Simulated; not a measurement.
# S4Ga2I2, a composed functional: a self-consistent calculation at fixed positions

Program: an electronic-structure code (development build), plane waves with its own PAW datasets. The cell is a known structure type with other elements put in, then strained and with its atoms displaced. It was generated, and needn't be a real material.

## Input

Lengths are in Å, energies in eV and positions fractional. Keys for the starting density, mixing and convergence are left out.

```yaml
crystal:
  lattice:
    - [4.346962, 4.330851, -0.000732]
    - [4.367925, -4.351859, -0.009475]
    - [4.201256, -0.01543, -5.295923]
  atoms:
    - { symbol: S, position: [0.940846, 0.636501, 0.82388] }
    - { symbol: S, position: [0.663307, 0.035737, 0.255444] }
    - { symbol: Ga, position: [0.625937, 0.351764, 0.010162] }
    - { symbol: Ga, position: [0.374208, 0.624919, 0.481172] }
    - { symbol: S, position: [0.488596, 0.27897, 0.691817] }
    - { symbol: S, position: [0.25279, 0.508299, 0.203413] }
    - { symbol: I, position: [0.105864, 0.904702, 0.974094] }
    - { symbol: I, position: [0.88448, 0.074094, 0.548995] }
kpoints:
  mp_grid: { grid: [4, 4, 4], shift: [0.5, 0.5, 0.5] }
magnetization:
  spin_polarized: false
scf:
  occupations: { method: gaussian, width: 0.1907 }
  lower_state_search: "off"
hamiltonian:
  pseudopotentials: { kind: paw }
  xc: { exchange: r2scan, correlation: pbesol }
basis:
  ecutwfc: 500
```

## Result

- Free energy: -26297.0832 eV per cell, -3287.1354 eV per atom (its zero depends on the PAW datasets)
- Energy extrapolated to zero smearing: -26297.0395 eV per cell
- Valence electrons: 84
- k-points at the start of the run: 32
- Spin: not polarised

Electrons near each atom are the smooth valence density's integral over a sphere (radii in Å: S 1.32, Ga 1.40, I 1.40). The spheres may overlap, only waves up to 11 Å⁻¹ are summed, and the values aren't ionic charges.

| Atom | Electrons |
|---|---|
| S 1 | 5.49 |
| S 2 | 5.54 |
| Ga 3 | 12.50 |
| Ga 4 | 11.77 |
| S 5 | 5.29 |
| S 6 | 5.21 |
| I 7 | 15.06 |
| I 8 | 15.05 |

Long-wave Fourier components of the smooth valence density, as its integral over the cell times exp(-iG·r), in electrons:

| h k l | d, Å | Re | Im |
|---|---|---|---|
| 0 1 0 | 5.370 | 5.69 | -1.38 |
| 1 0 0 | 5.357 | 3.01 | 1.41 |
| 0 0 1 | 5.291 | 2.12 | 3.87 |
| 0 1 1 | 5.284 | -0.60 | 3.66 |
| 1 0 1 | 5.259 | 0.96 | 6.29 |
| 1 1 1 | 4.356 | 0.73 | 0.01 |
| 1 -1 0 | 4.341 | 3.70 | -0.99 |
| 1 1 0 | 3.410 | 37.7 | 14.3 |
| 1 -1 -1 | 3.360 | -12.4 | -42.2 |
| 1 -1 1 | 3.353 | 6.85 | -34.2 |
| 1 1 2 | 3.317 | 43.8 | -9.69 |
| 1 0 -1 | 3.087 | 5.14 | -6.19 |
| 0 1 -1 | 3.087 | -1.86 | -4.61 |
| 0 2 1 | 3.082 | -2.94 | 28.5 |

This state isn't known to be the ground state.
